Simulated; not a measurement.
# Ni2B2O8, a composed functional: a self-consistent calculation at fixed positions

Program: an electronic-structure code (development build), plane waves with its own PAW datasets. The cell is a known structure type with other elements put in, at an estimated volume. It was generated, and needn't be a real material.

## Input

Lengths are in Å, energies in eV and positions fractional. Keys for the starting density, mixing and convergence are left out.

```yaml
crystal:
  lattice:
    - [-3.02074916, 3.02074916, 2.73505867]
    - [3.02074916, -3.02074916, 2.73505867]
    - [3.02074916, 3.02074916, -2.73505867]
  atoms:
    - { symbol: Ni, position: [0.875, 0.125, 0.75] }
    - { symbol: Ni, position: [0.125, 0.875, 0.25] }
    - { symbol: B, position: [0.625, 0.375, 0.25] }
    - { symbol: B, position: [0.375, 0.625, 0.75] }
    - { symbol: O, position: [0.2611, 0.1951, 0.066] }
    - { symbol: O, position: [0.1951, 0.6291, 0.934] }
    - { symbol: O, position: [0.6291, 0.1951, 0.434] }
    - { symbol: O, position: [0.1951, 0.2611, 0.566] }
    - { symbol: O, position: [0.7389, 0.8049, 0.934] }
    - { symbol: O, position: [0.8049, 0.7389, 0.434] }
    - { symbol: O, position: [0.3709, 0.8049, 0.566] }
    - { symbol: O, position: [0.8049, 0.3709, 0.066] }
kpoints:
  mp_grid: { grid: [5, 5, 4], shift: [0.0, 0.0, 0.5] }
magnetization:
  spin_polarized: false
scf:
  occupations: { method: fermi_dirac }
  lower_state_search: "off"
hamiltonian:
  pseudopotentials: { kind: paw }
  xc: { exchange: { b88: 0.56, slater: 0.44 }, correlation: lyp }
basis:
  ecutwfc: 420
```

## Result

- Free energy: -16377.1547 eV per cell, -1364.7629 eV per atom (its zero depends on the PAW datasets)
- Energy extrapolated to zero smearing: -16376.9473 eV per cell
- Valence electrons: 90
- k-points at the start of the run: 30
- Spin: not polarised

Electrons near each atom are the smooth valence density's integral over a sphere (radii in Å: Ni 1.38, B 1.15, O 0.95). The spheres may overlap, only waves up to 11 Å⁻¹ are summed, and the values aren't ionic charges.

| Atom | Electrons |
|---|---|
| Ni 1 | 18.26 |
| Ni 2 | 18.26 |
| B 3 | 4.83 |
| B 4 | 4.83 |
| O 5 | 5.66 |
| O 6 | 5.66 |
| O 7 | 5.66 |
| O 8 | 5.66 |
| O 9 | 5.66 |
| O 10 | 5.66 |
| O 11 | 5.66 |
| O 12 | 5.66 |

Long-wave Fourier components of the smooth valence density, as its integral over the cell times exp(-iG·r), in electrons:

| h k l | d, Å | Re | Im |
|---|---|---|---|
| 0 1 0 | 4.055 | 17.9 | 0.00 |
| 0 1 -1 | 4.055 | -17.9 | 0.00 |
| 1 0 0 | 4.055 | 17.9 | 0.00 |
| 1 0 -1 | 4.055 | 17.9 | 0.00 |
| 1 -1 1 | 3.021 | -34.6 | 0.00 |
| 1 -1 -1 | 3.021 | 34.6 | 0.00 |
| 2 -1 0 | 2.422 | -6.66 | 0.00 |
| 2 -1 -1 | 2.422 | 6.66 | 0.00 |
| 0 1 1 | 2.422 | 6.66 | 0.00 |
| 0 1 -2 | 2.422 | -6.66 | 0.00 |
| 1 0 1 | 2.422 | -6.66 | 0.00 |
| 1 0 -2 | 2.422 | -6.66 | 0.00 |
| 1 -2 0 | 2.422 | -6.66 | 0.00 |
| 1 -2 1 | 2.422 | -6.66 | 0.00 |

This state isn't known to be the ground state.
